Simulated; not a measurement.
# Cu2Se2, a composed functional: a self-consistent calculation at fixed positions

Program: an electronic-structure code (development build), plane waves with its own PAW datasets. The cell is a known structure type with other elements put in, at an estimated volume. It was generated, and needn't be a real material.

## Input

Lengths are in Å, energies in eV and positions fractional. Keys for the starting density, mixing and convergence are left out.

```yaml
crystal:
  lattice:
    - [2.985638, 0.0, 0.0]
    - [0.0, 3.872339, 0.0]
    - [0.0, 0.0, 6.582598]
  atoms:
    - { symbol: Cu, position: [0.25, 0.75, 0.4527] }
    - { symbol: Cu, position: [0.75, 0.25, 0.5473] }
    - { symbol: Se, position: [0.25, 0.25, 0.2213] }
    - { symbol: Se, position: [0.75, 0.75, 0.7787] }
kpoints:
  mp_grid: { grid: [6, 5, 3], shift: [0.5, 0.0, 0.0] }
magnetization:
  spin_polarized: false
scf:
  occupations: { method: fermi_dirac, width: 0.0234 }
  lower_state_search: "off"
hamiltonian:
  pseudopotentials: { kind: paw }
  xc: { exchange: { pbe: 0.85, slater: 0.15 }, correlation: lda }
basis:
  ecutwfc: 420
```

## Result

- Free energy: -24261.1919 eV per cell, -6065.2980 eV per atom (its zero depends on the PAW datasets)
- Energy extrapolated to zero smearing: -24261.1894 eV per cell
- Valence electrons: 70
- k-points at the start of the run: 18
- Spin: not polarised

Electrons near each atom are the smooth valence density's integral over a sphere (radii in Å: Cu 1.40, Se 1.40). The spheres may overlap, only waves up to 11 Å⁻¹ are summed, and the values aren't ionic charges.

| Atom | Electrons |
|---|---|
| Cu 1 | 18.80 |
| Cu 2 | 18.80 |
| Se 3 | 14.97 |
| Se 4 | 14.97 |

Long-wave Fourier components of the smooth valence density, as the integral over the cell of the density times exp(-iG·r), in electrons:

| h k l | d, Å | Re | Im |
|---|---|---|---|
| 0 0 1 | 6.583 | -28.8 | 0.00 |
| 0 1 1 | 3.338 | -13.8 | 0.00 |
| 0 1 -1 | 3.338 | 13.8 | 0.00 |
| 0 0 2 | 3.291 | 3.64 | 0.00 |
| 1 0 1 | 2.719 | -28.2 | 0.00 |
| 1 0 -1 | 2.719 | 28.2 | 0.00 |
| 0 1 2 | 2.508 | -21.6 | 0.00 |
| 0 1 -2 | 2.508 | 21.6 | 0.00 |
| 1 1 0 | 2.364 | 7.44 | 0.00 |
| 1 -1 0 | 2.364 | -7.44 | 0.00 |
| 1 1 1 | 2.225 | -26.7 | 0.00 |
| 1 1 -1 | 2.225 | -26.7 | 0.00 |
| 1 -1 1 | 2.225 | 26.7 | 0.00 |
| 1 -1 -1 | 2.225 | 26.7 | 0.00 |

This state isn't known to be the ground state.
